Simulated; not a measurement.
# CdV3, a composed functional: a self-consistent calculation at fixed positions

Program: an electronic-structure code (development build), plane waves with its own PAW datasets. The cell matches entry 1524556 of the Crystallography Open Database, at 1.026 times its volume per atom.

## Input

Lengths are in Å, energies in eV and positions fractional. Keys for the starting density, mixing and convergence are left out.

```yaml
crystal:
  lattice:
    - [4.985634, 0.0, 0.0]
    - [0.0, 4.985634, 0.0]
    - [0.0, 0.0, 4.985634]
  atoms:
    - { symbol: Cd, position: [0.0, 0.0, 0.0] }
    - { symbol: V, position: [0.5, 0.0, 0.5] }
    - { symbol: V, position: [0.0, 0.5, 0.5] }
    - { symbol: V, position: [0.5, 0.5, 0.0] }
kpoints:
  mp_grid: { grid: [4, 4, 4], shift: [0.5, 0.5, 0.5] }
magnetization:
  spin_polarized: false
scf:
  occupations: { method: fermi_dirac, width: 0.0936 }
  lower_state_search: "off"
hamiltonian:
  pseudopotentials: { kind: paw }
  xc: { exchange: { rpbe: 0.25, slater: 0.75 }, correlation: lyp }
basis:
  ecutwfc: 420
```

## Result

- Free energy: -16670.0694 eV per cell, -4167.5174 eV per atom (its zero depends on the PAW datasets)
- Energy extrapolated to zero smearing: -16669.8556 eV per cell
- Valence electrons: 59
- k-points at the start of the run: 4
- Spin: not polarised

Electrons near each atom are the smooth valence density's integral over a sphere (radii in Å: Cd 1.40, V 1.40). The spheres may overlap, only waves up to 11 Å⁻¹ are summed, and the values aren't ionic charges.

| Atom | Electrons |
|---|---|
| Cd 1 | 18.54 |
| V 2 | 11.41 |
| V 3 | 11.41 |
| V 4 | 11.41 |

Long-wave Fourier components of the smooth valence density, as its integral over the cell times exp(-iG·r), in electrons:

| h k l | d, Å | Re | Im |
|---|---|---|---|
| 0 0 1 | 4.986 | 6.29 | 0.00 |
| 0 1 0 | 4.986 | 6.29 | 0.00 |
| 1 0 0 | 4.986 | 6.29 | 0.00 |
| 0 1 1 | 3.525 | 5.73 | 0.00 |
| 0 1 -1 | 3.525 | 5.73 | 0.00 |
| 1 0 1 | 3.525 | 5.73 | 0.00 |
| 1 0 -1 | 3.525 | 5.73 | 0.00 |
| 1 1 0 | 3.525 | 5.73 | 0.00 |
| 1 -1 0 | 3.525 | 5.73 | 0.00 |
| 1 1 1 | 2.878 | 36.9 | 0.00 |
| 1 1 -1 | 2.878 | 36.9 | 0.00 |
| 1 -1 1 | 2.878 | 36.9 | 0.00 |
| 1 -1 -1 | 2.878 | 36.9 | 0.00 |
| 0 0 2 | 2.493 | 32.9 | 0.00 |

This state isn't known to be the ground state.
